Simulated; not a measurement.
# F6CaMn, r2SCAN: a self-consistent calculation at fixed positions

Program: an electronic-structure code (development build), plane waves with its own PAW datasets. The cell is a known structure type with other elements put in, then strained and with its atoms displaced. It was generated, and needn't be a real material.

## Input

Lengths are in Å, energies in eV and positions fractional. Keys for the starting density, mixing and convergence are left out.

```yaml
crystal:
  lattice:
    - [0.061851, 4.016596, 3.9749]
    - [3.996713, 0.096786, 3.939964]
    - [4.096742, 4.081689, -0.003243]
  atoms:
    - { symbol: F, position: [0.741917, 0.257012, 0.257849] }
    - { symbol: F, position: [0.23356, 0.771374, 0.207126] }
    - { symbol: F, position: [0.266628, 0.714759, 0.731354] }
    - { symbol: F, position: [0.727653, 0.284676, 0.759218] }
    - { symbol: F, position: [0.275674, 0.270664, 0.731102] }
    - { symbol: F, position: [0.763932, 0.765669, 0.24709] }
    - { symbol: Ca, position: [0.512199, 0.479558, 0.512979] }
    - { symbol: Mn, position: [0.003534, 0.949812, 0.034304] }
kpoints:
  mp_grid: { grid: [4, 4, 4], shift: [0.5, 0.5, 0.5] }
magnetization:
  spin_polarized: false
scf:
  occupations: { method: fermi_dirac, width: 0.0124 }
  lower_state_search: "off"
hamiltonian:
  pseudopotentials: { kind: paw }
  xc: r2scan
basis:
  ecutwfc: 500
```

## Result

- Free energy: -10583.1630 eV per cell, -1322.8954 eV per atom (its zero depends on the PAW datasets)
- Energy extrapolated to zero smearing: -10583.1577 eV per cell
- Valence electrons: 67
- k-points at the start of the run: 32
- Spin: not polarised

Electrons near each atom are the smooth valence density's integral over a sphere (radii in Å: F 0.96, Ca 1.40, Mn 1.40). The spheres may overlap, only waves up to 11 Å⁻¹ are summed, and the values aren't ionic charges.

| Atom | Electrons |
|---|---|
| F 1 | 6.72 |
| F 2 | 6.77 |
| F 3 | 6.75 |
| F 4 | 6.73 |
| F 5 | 6.78 |
| F 6 | 6.77 |
| Ca 7 | 10.38 |
| Mn 8 | 15.69 |

Long-wave Fourier components of the smooth valence density, as its integral over the cell times exp(-iG·r), in electrons:

| h k l | d, Å | Re | Im |
|---|---|---|---|
| 0 0 1 | 4.672 | 4.76 | -1.58 |
| 1 1 1 | 4.668 | 5.22 | 1.12 |
| 1 0 0 | 4.574 | 2.99 | 0.39 |
| 0 1 0 | 4.520 | 1.69 | 2.46 |
| 0 1 1 | 4.013 | 30.5 | -1.45 |
| 1 0 1 | 3.998 | 30.9 | -7.15 |
| 1 1 0 | 3.959 | 30.4 | 6.69 |
| 1 1 2 | 2.892 | 5.55 | -6.01 |
| 1 0 -1 | 2.832 | 4.47 | 4.78 |
| 2 1 1 | 2.825 | 5.34 | 1.97 |
| 1 2 1 | 2.805 | 4.32 | 4.09 |
| 0 1 -1 | 2.802 | 3.80 | 11.5 |
| 1 -1 0 | 2.777 | 4.61 | -6.35 |
| 0 1 2 | 2.448 | 9.42 | -0.28 |

This state isn't known to be the ground state.
